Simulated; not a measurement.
# ClLu, a composed functional: a self-consistent calculation at fixed positions

Program: an electronic-structure code (development build), plane waves with its own PAW datasets. The cell is a known structure type with other elements put in, then strained and with its atoms displaced. It was generated, and needn't be a real material.

## Input

Lengths are in Å, energies in eV and positions fractional. Keys for the starting density, mixing and convergence are left out.

```yaml
crystal:
  lattice:
    - [-0.064109, 2.797985, 2.81687]
    - [2.747245, 0.023041, 2.72972]
    - [2.777212, 2.740802, -0.006926]
  atoms:
    - { symbol: Cl, position: [0.493607, 0.515955, 0.496999] }
    - { symbol: Lu, position: [0.984319, 0.006875, 0.01074] }
kpoints:
  mp_grid: { grid: [3, 3, 3], shift: [0, 0, 0] }
magnetization:
  spin_polarized: false
scf:
  occupations: { method: fermi_dirac }
hamiltonian:
  pseudopotentials: { kind: paw }
  xc:
    exchange: pbe
    correlation: pbe
    exx: { coeff: 0.124, omega: 0.149 }
basis:
  ecutwfc: 420
```

## Result

The hybrid ran on the mesh above. Its free energy and density were then corrected to a 6×6×6 mesh, by adding the change that a PBE run showed between the two meshes.

- Free energy: -15813.4316 eV per cell, -7906.7158 eV per atom (its zero depends on the PAW datasets)
- Valence electrons: 32
- k-points at the start of the run: 14
- Spin: not polarised

Electrons near each atom are the smooth valence density's integral over a sphere (radii in Å: Cl 1.28, Lu 1.40). The spheres may overlap, only waves up to 11 Å⁻¹ are summed, and the values aren't ionic charges.

| Atom | Electrons |
|---|---|
| Cl 1 | 6.35 |
| Lu 2 | 22.88 |

Long-wave Fourier components of the smooth valence density, as its integral over the cell times exp(-iG·r), in electrons:

| h k l | d, Å | Re | Im |
|---|---|---|---|
| 1 0 0 | 3.286 | 14.1 | 1.63 |
| 0 0 1 | 3.196 | 14.0 | -1.28 |
| 1 1 1 | 3.187 | 14.0 | -0.06 |
| 0 1 0 | 3.151 | 13.9 | -0.39 |
| 0 1 1 | 2.793 | 19.4 | -2.07 |
| 1 1 0 | 2.775 | 19.3 | 0.73 |
| 1 0 1 | 2.757 | 19.2 | 0.68 |
| 1 0 -1 | 2.002 | 13.9 | 2.11 |
| 2 1 1 | 1.984 | 13.8 | 1.07 |
| 1 -1 0 | 1.974 | 13.6 | 1.94 |
| 1 1 2 | 1.951 | 13.5 | -1.00 |
| 1 2 1 | 1.936 | 13.4 | -0.85 |
| 0 1 -1 | 1.928 | 13.3 | 0.14 |
| 1 -1 -1 | 1.707 | 9.54 | 2.09 |

This state isn't known to be the ground state.
